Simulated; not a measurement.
# Cd2N4ReCl3, r2SCAN: a self-consistent calculation at fixed positions

Program: an electronic-structure code (development build), plane waves with its own PAW datasets. The cell is a crystal's, with a point defect. It was generated, and needn't be a real material.

## Input

Lengths are in Å, energies in eV and positions fractional. Keys for the starting density, mixing and convergence are left out.

```yaml
crystal:
  lattice:
    - [3.960276, 4.066648, -0.021545]
    - [3.98417, -4.06964, -3.887569]
    - [-3.962196, 4.089125, -3.885271]
  atoms:
    - { symbol: Cd, position: [0.007238, 0.997859, 0.007338] }
    - { symbol: Cd, position: [0.004163, 0.506713, 0.500249] }
    - { symbol: "N", position: [0.252969, 0.87361, 0.122977] }
    - { symbol: "N", position: [0.249314, 0.377435, 0.627557] }
    - { symbol: "N", position: [0.748038, 0.617586, 0.370891] }
    - { symbol: "N", position: [0.751833, 0.118828, 0.870271] }
    - { symbol: Re, position: [0.222652, 0.368963, 0.138836] }
    - { symbol: Cl, position: [0.22752, 0.870306, 0.631912] }
    - { symbol: Cl, position: [0.772986, 0.132524, 0.362968] }
    - { symbol: Cl, position: [0.775069, 0.628123, 0.855747] }
kpoints:
  mp_grid: { grid: [3, 3, 3], shift: [0.5, 0.0, 0.0] }
magnetization:
  spin_polarized: false
scf:
  occupations: { method: fermi_dirac }
  lower_state_search: "off"
hamiltonian:
  pseudopotentials: { kind: paw }
  xc: r2scan
basis:
  ecutwfc: 500
```

## Result

- Free energy: -32177.8529 eV per cell, -3217.7853 eV per atom (its zero depends on the PAW datasets)
- Energy extrapolated to zero smearing: -32177.4808 eV per cell
- Valence electrons: 96
- k-points at the start of the run: 14
- Spin: not polarised

Electrons near each atom are the smooth valence density's integral over a sphere (radii in Å: Cd 1.40, N 1.02, Re 1.40, Cl 1.28). The spheres may overlap, only waves up to 11 Å⁻¹ are summed, and the values aren't ionic charges.

| Atom | Electrons |
|---|---|
| Cd 1 | 19.06 |
| Cd 2 | 19.08 |
| N 3 | 4.27 |
| N 4 | 4.23 |
| N 5 | 4.24 |
| N 6 | 4.20 |
| Re 7 | 12.93 |
| Cl 8 | 6.09 |
| Cl 9 | 6.08 |
| Cl 10 | 6.08 |

Long-wave Fourier components of the smooth valence density, as its integral over the cell times exp(-iG·r), in electrons:

| h k l | d, Å | Re | Im |
|---|---|---|---|
| 0 1 0 | 6.421 | -4.59 | -4.01 |
| 0 0 1 | 6.418 | 3.82 | -5.84 |
| 0 1 -1 | 5.692 | 38.5 | -6.07 |
| 1 0 0 | 5.674 | 39.5 | -7.53 |
| 1 0 1 | 4.296 | -3.75 | -5.47 |
| 1 -1 0 | 4.270 | 2.99 | 3.50 |
| 1 1 0 | 4.234 | -4.75 | 3.11 |
| 1 0 -1 | 4.207 | 5.21 | -2.37 |
| 1 -1 1 | 4.073 | 40.3 | -0.62 |
| 1 1 -1 | 3.967 | 23.3 | -2.49 |
| 0 1 1 | 3.886 | 22.2 | -0.70 |
| 0 2 -1 | 3.411 | -4.41 | 4.84 |
| 0 1 -2 | 3.409 | 4.67 | -0.27 |
| 1 1 1 | 3.218 | 25.0 | 2.64 |

This state isn't known to be the ground state.
